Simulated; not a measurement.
# Si2Te4, a composed functional: a self-consistent calculation at fixed positions

Program: an electronic-structure code (development build), plane waves with its own PAW datasets. The cell is a known structure type with other elements put in, at an estimated volume, with no exact symmetry. It was generated, and needn't be a real material.

## Input

Lengths are in Å, energies in eV and positions fractional. Keys for the starting density, mixing and convergence are left out.

```yaml
crystal:
  lattice:
    - [-3.61326806, 3.57373191, 3.06180096]
    - [3.59229328, -3.57754966, 3.04166343]
    - [3.59694331, 3.56122491, -3.06628215]
  atoms:
    - { symbol: Si, position: [0.223921, 0.218853, 0.008416] }
    - { symbol: Si, position: [0.732974, 0.785338, 0.021312] }
    - { symbol: Te, position: [0.633492, 0.151102, 0.786482] }
    - { symbol: Te, position: [0.112613, 0.291471, 0.451277] }
    - { symbol: Te, position: [0.365955, 0.889358, 0.204668] }
    - { symbol: Te, position: [0.832737, 0.657814, 0.514989] }
kpoints:
  mp_grid: { grid: [4, 4, 4], shift: [0.0, 0.0, 0.5] }
magnetization:
  spin_polarized: false
scf:
  occupations: { method: fermi_dirac, width: 0.0147 }
  lower_state_search: "off"
hamiltonian:
  pseudopotentials: { kind: paw }
  xc: { exchange: { b88: 0.14, slater: 0.86 }, correlation: pbe }
basis:
  ecutwfc: 420
```

## Result

- Free energy: -28402.0276 eV per cell, -4733.6713 eV per atom (its zero depends on the PAW datasets)
- Energy extrapolated to zero smearing: -28402.0264 eV per cell
- Valence electrons: 72
- k-points at the start of the run: 32
- Spin: not polarised

Electrons near each atom are the smooth valence density's integral over a sphere (radii in Å: Si 1.40, Te 1.40). The spheres may overlap, only waves up to 11 Å⁻¹ are summed, and the values aren't ionic charges.

| Atom | Electrons |
|---|---|
| Si 1 | 2.85 |
| Si 2 | 2.89 |
| Te 3 | 13.91 |
| Te 4 | 13.97 |
| Te 5 | 13.95 |
| Te 6 | 13.90 |

Long-wave Fourier components of the smooth valence density, as its integral over the cell times exp(-iG·r), in electrons:

| h k l | d, Å | Re | Im |
|---|---|---|---|
| 1 -1 0 | 5.076 | -9.32 | -2.46 |
| 0 0 1 | 5.053 | -13.7 | -2.93 |
| 1 0 -1 | 4.669 | 1.93 | -1.12 |
| 0 1 -1 | 4.641 | 2.01 | 2.85 |
| 0 1 0 | 4.637 | 7.64 | -3.74 |
| 1 0 0 | 4.635 | -0.81 | 2.70 |
| 1 -1 -1 | 3.595 | -15.3 | 1.44 |
| 1 -1 1 | 3.567 | -8.22 | -1.39 |
| 1 1 -1 | 3.052 | 34.7 | 0.95 |
| 2 -1 -1 | 2.852 | -28.1 | -2.52 |
| 1 0 -2 | 2.845 | 21.8 | -1.15 |
| 1 -2 0 | 2.839 | -28.8 | -0.38 |
| 2 -1 0 | 2.837 | 28.2 | 4.63 |
| 1 -2 1 | 2.833 | 26.8 | 1.89 |

This state isn't known to be the ground state.
